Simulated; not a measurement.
# SmSeTiPbO3, r2SCAN +U: a self-consistent calculation at fixed positions

Program: an electronic-structure code (development build), plane waves with its own PAW datasets. The cell is a stack of two films. It was generated, and needn't be a real material.

## Input

Lengths are in Å, energies in eV and positions fractional. Keys for the starting density, mixing and convergence are left out.

```yaml
crystal:
  lattice:
    - [3.965436, -0.015552, 0.020702]
    - [1.007507, 3.633376, -0.007862]
    - [0.042898, -0.029375, 8.320319]
  atoms:
    - { symbol: Sm, position: [0.075306, 0.805331, 0.101537], spin: 5.0 }
    - { symbol: Se, position: [0.769427, 0.479282, 0.301299] }
    - { symbol: Ti, position: [0.309109, 0.421194, 0.801105], spin: 1.0 }
    - { symbol: Pb, position: [0.811208, 0.932437, 0.524333] }
    - { symbol: O, position: [0.297967, 0.419757, 0.577492] }
    - { symbol: O, position: [0.789542, 0.444074, 0.827203] }
    - { symbol: O, position: [0.324386, 0.922467, 0.833911] }
kpoints:
  mp_grid: { grid: [5, 5, 2], shift: [0.5, 0.5, 0.5] }
magnetization:
  spin_polarized: true
scf:
  occupations: { method: fermi_dirac }
hamiltonian:
  pseudopotentials: { kind: paw }
  xc: r2scan
  hubbard:
    projectors: all-electron-ortho-atomic
    sites:
      - { species: Sm, l: f, u_eff: 7.5 }
      - { species: Ti, l: d, u_eff: 4.41 }
total_charge: 1
basis:
  ecutwfc: 500
```

## Result

- Free energy: -29877.8261 eV per cell, -4268.2609 eV per atom (its zero depends on the PAW datasets)
- Energy extrapolated to zero smearing: -29877.7918 eV per cell
- Valence electrons: 75
- k-points at the start of the run: 25
- Spin: collinear
- Total spin moment of the cell: about 5.5 μB

Electrons near each atom are the smooth valence density's integral over a sphere (radii in Å: Sm 1.40, Se 1.40, Ti 1.40, Pb 1.40, O 0.95). The spheres may overlap, only waves up to 11 Å⁻¹ are summed, and the values aren't ionic charges. The spin moments are the program's own, from other spheres that don't overlap.

| Atom | Electrons | Spin moment, μB |
|---|---|---|
| Sm 1 | 13.89 | 5.76 |
| Se 2 | 15.26 | -0.05 |
| Ti 3 | 11.77 | 0.06 |
| Pb 4 | 11.89 | -0.01 |
| O 5 | 5.63 | -0.03 |
| O 6 | 5.62 | -0.32 |
| O 7 | 5.73 | -0.24 |

Long-wave Fourier components of the smooth valence density, as its integral over the cell times exp(-iG·r), in electrons:

| h k l | d, Å | Re | Im |
|---|---|---|---|
| 0 0 1 | 8.320 | -1.77 | 2.26 |
| 0 0 2 | 4.160 | -7.58 | 3.86 |
| 1 0 0 | 3.825 | 9.02 | 3.86 |
| 0 1 0 | 3.637 | -12.3 | 6.18 |
| 1 0 1 | 3.491 | 19.5 | -23.9 |
| 1 0 -1 | 3.460 | -12.6 | -2.88 |
| 0 1 -1 | 3.341 | -6.97 | 4.22 |
| 0 1 1 | 3.324 | 8.12 | 7.43 |
| 1 1 0 | 3.071 | 5.21 | 5.07 |
| 1 1 1 | 2.884 | -2.37 | -9.58 |
| 1 1 -1 | 2.877 | 14.6 | -0.53 |
| 1 0 2 | 2.833 | -2.42 | -9.43 |
| 1 0 -2 | 2.799 | 12.8 | 7.36 |
| 0 0 3 | 2.773 | -14.8 | 1.34 |

This state isn't known to be the ground state. An open f shell has many self-consistent states, and a run often ends in a higher one.
